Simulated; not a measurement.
# K2Li8Sn4, r2SCAN: a self-consistent calculation at fixed positions

Program: an electronic-structure code (development build), plane waves with its own PAW datasets. The cell is a known structure type with other elements put in, at an estimated volume. It was generated, and needn't be a real material.

## Input

Lengths are in Å, energies in eV and positions fractional. Keys for the starting density, mixing and convergence are left out.

```yaml
crystal:
  lattice:
    - [-4.174388, 4.174388, 3.858725]
    - [4.174388, -4.174388, 3.858725]
    - [4.174388, 4.174388, -3.858725]
  atoms:
    - { symbol: K, position: [0.5, 0.0, 0.5] }
    - { symbol: K, position: [0.0, 0.5, 0.5] }
    - { symbol: Li, position: [0.2426, 0.2303, 0.3027] }
    - { symbol: Li, position: [0.7697, 0.0724, 0.0123] }
    - { symbol: Li, position: [0.9276, 0.9399, 0.6973] }
    - { symbol: Li, position: [0.0601, 0.7574, 0.9877] }
    - { symbol: Li, position: [0.7426, 0.4399, 0.0123] }
    - { symbol: Li, position: [0.2697, 0.2574, 0.6973] }
    - { symbol: Li, position: [0.4276, 0.7303, 0.9877] }
    - { symbol: Li, position: [0.5601, 0.5724, 0.3027] }
    - { symbol: Sn, position: [0.606, 0.606, 0.712] }
    - { symbol: Sn, position: [0.394, 0.106, 0.0] }
    - { symbol: Sn, position: [0.894, 0.894, 0.288] }
    - { symbol: Sn, position: [0.106, 0.394, 0.0] }
kpoints:
  mp_grid: { grid: [3, 3, 3], shift: [0.0, 0.0, 0.0] }
magnetization:
  spin_polarized: false
scf:
  occupations: { method: fermi_dirac, width: 0.0131 }
  lower_state_search: "off"
hamiltonian:
  pseudopotentials: { kind: paw }
  xc: r2scan
basis:
  ecutwfc: 500
```

## Result

- Free energy: -28883.6788 eV per cell, -2063.1199 eV per atom (its zero depends on the PAW datasets)
- Energy extrapolated to zero smearing: -28883.6758 eV per cell
- Valence electrons: 98
- k-points at the start of the run: 6
- Spin: not polarised

Electrons near each atom are the smooth valence density's integral over a sphere (radii in Å: K 1.40, Li 1.40, Sn 1.40). The spheres may overlap, only waves up to 11 Å⁻¹ are summed, and the values aren't ionic charges.

| Atom | Electrons |
|---|---|
| K 1 | 7.89 |
| K 2 | 7.89 |
| Li 3 | 2.92 |
| Li 4 | 2.92 |
| Li 5 | 2.92 |
| Li 6 | 2.92 |
| Li 7 | 2.92 |
| Li 8 | 2.92 |
| Li 9 | 2.92 |
| Li 10 | 2.92 |
| Sn 11 | 12.39 |
| Sn 12 | 12.39 |
| Sn 13 | 12.39 |
| Sn 14 | 12.39 |

Long-wave Fourier components of the smooth valence density, as its integral over the cell times exp(-iG·r), in electrons:

| h k l | d, Å | Re | Im |
|---|---|---|---|
| 0 0 1 | 5.904 | 10.3 | 0.00 |
| 1 -1 0 | 5.904 | 10.3 | 0.00 |
| 1 -1 -1 | 4.174 | -2.89 | 0.00 |
| 1 -1 1 | 4.174 | -2.89 | 0.00 |
| 1 1 -1 | 3.859 | -19.0 | 0.00 |
| 0 1 1 | 3.361 | -0.55 | -21.3 |
| 1 -2 0 | 3.361 | 0.55 | -21.3 |
| 2 -1 -1 | 3.361 | 0.55 | 21.3 |
| 1 0 1 | 3.361 | 0.55 | -21.3 |
| 1 0 -2 | 3.361 | -0.55 | -21.3 |
| 1 -2 1 | 3.361 | -0.55 | -21.3 |
| 2 -1 0 | 3.361 | -0.55 | 21.3 |
| 0 1 -2 | 3.361 | 0.55 | -21.3 |
| 0 2 -1 | 3.230 | -21.4 | 0.00 |

This state isn't known to be the ground state.
